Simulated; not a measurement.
# Re2Pd2O8, r2SCAN: a self-consistent calculation at fixed positions

Program: an electronic-structure code (development build), plane waves with its own PAW datasets. The cell is a known structure type with other elements put in, at an estimated volume. It was generated, and needn't be a real material.

## Input

Lengths are in Å, energies in eV and positions fractional. Keys for the starting density, mixing and convergence are left out.

```yaml
crystal:
  lattice:
    - [0.0, 5.284946, 0.0]
    - [5.284946, 0.0, 0.0]
    - [2.642473, 2.642473, -5.800613]
  atoms:
    - { symbol: Re, position: [0.375, 0.125, 0.75] }
    - { symbol: Re, position: [0.625, 0.875, 0.25] }
    - { symbol: Pd, position: [0.125, 0.375, 0.25] }
    - { symbol: Pd, position: [0.875, 0.625, 0.75] }
    - { symbol: O, position: [0.42408, 0.27248, 0.91624] }
    - { symbol: O, position: [0.77248, 0.65968, 0.41624] }
    - { symbol: O, position: [0.15968, 0.81128, 0.91624] }
    - { symbol: O, position: [0.31128, 0.92408, 0.41624] }
    - { symbol: O, position: [0.57592, 0.72752, 0.08376] }
    - { symbol: O, position: [0.22752, 0.34032, 0.58376] }
    - { symbol: O, position: [0.84032, 0.18872, 0.08376] }
    - { symbol: O, position: [0.68872, 0.07592, 0.58376] }
kpoints:
  mp_grid: { grid: [4, 4, 3], shift: [0.0, 0.0, 0.0] }
magnetization:
  spin_polarized: false
scf:
  occupations: { method: fermi_dirac }
  lower_state_search: "off"
hamiltonian:
  pseudopotentials: { kind: paw }
  xc: r2scan
basis:
  ecutwfc: 500
```

## Result

- Free energy: -40274.0400 eV per cell, -3356.1700 eV per atom (its zero depends on the PAW datasets)
- Energy extrapolated to zero smearing: -40273.8263 eV per cell
- Valence electrons: 114
- k-points at the start of the run: 26
- Spin: not polarised

Electrons near each atom are the smooth valence density's integral over a sphere (radii in Å: Re 1.40, Pd 1.40, O 0.95). The spheres may overlap, only waves up to 11 Å⁻¹ are summed, and the values aren't ionic charges.

| Atom | Electrons |
|---|---|
| Re 1 | 16.04 |
| Re 2 | 16.04 |
| Pd 3 | 16.76 |
| Pd 4 | 16.76 |
| O 5 | 5.82 |
| O 6 | 5.82 |
| O 7 | 5.82 |
| O 8 | 5.82 |
| O 9 | 5.82 |
| O 10 | 5.82 |
| O 11 | 5.82 |
| O 12 | 5.82 |

Long-wave Fourier components of the smooth valence density, as its integral over the cell times exp(-iG·r), in electrons:

| h k l | d, Å | Re | Im |
|---|---|---|---|
| 0 1 0 | 4.809 | 1.04 | 0.00 |
| 0 1 1 | 4.809 | 1.04 | 0.00 |
| 1 0 0 | 4.809 | -1.04 | 0.00 |
| 1 0 1 | 4.809 | 1.04 | 0.00 |
| 1 1 0 | 3.142 | -42.2 | 0.00 |
| 1 1 2 | 3.142 | 42.2 | 0.00 |
| 1 -1 1 | 3.142 | 42.2 | 0.00 |
| 1 -1 -1 | 3.142 | -42.2 | 0.00 |
| 0 1 2 | 3.121 | -1.94 | 0.00 |
| 0 1 -1 | 3.121 | -1.94 | 0.00 |
| 1 0 2 | 3.121 | 1.94 | 0.00 |
| 1 0 -1 | 3.121 | -1.94 | 0.00 |
| 0 0 2 | 2.900 | -21.0 | 0.00 |
| 0 2 1 | 2.643 | 17.7 | 0.00 |

This state isn't known to be the ground state.
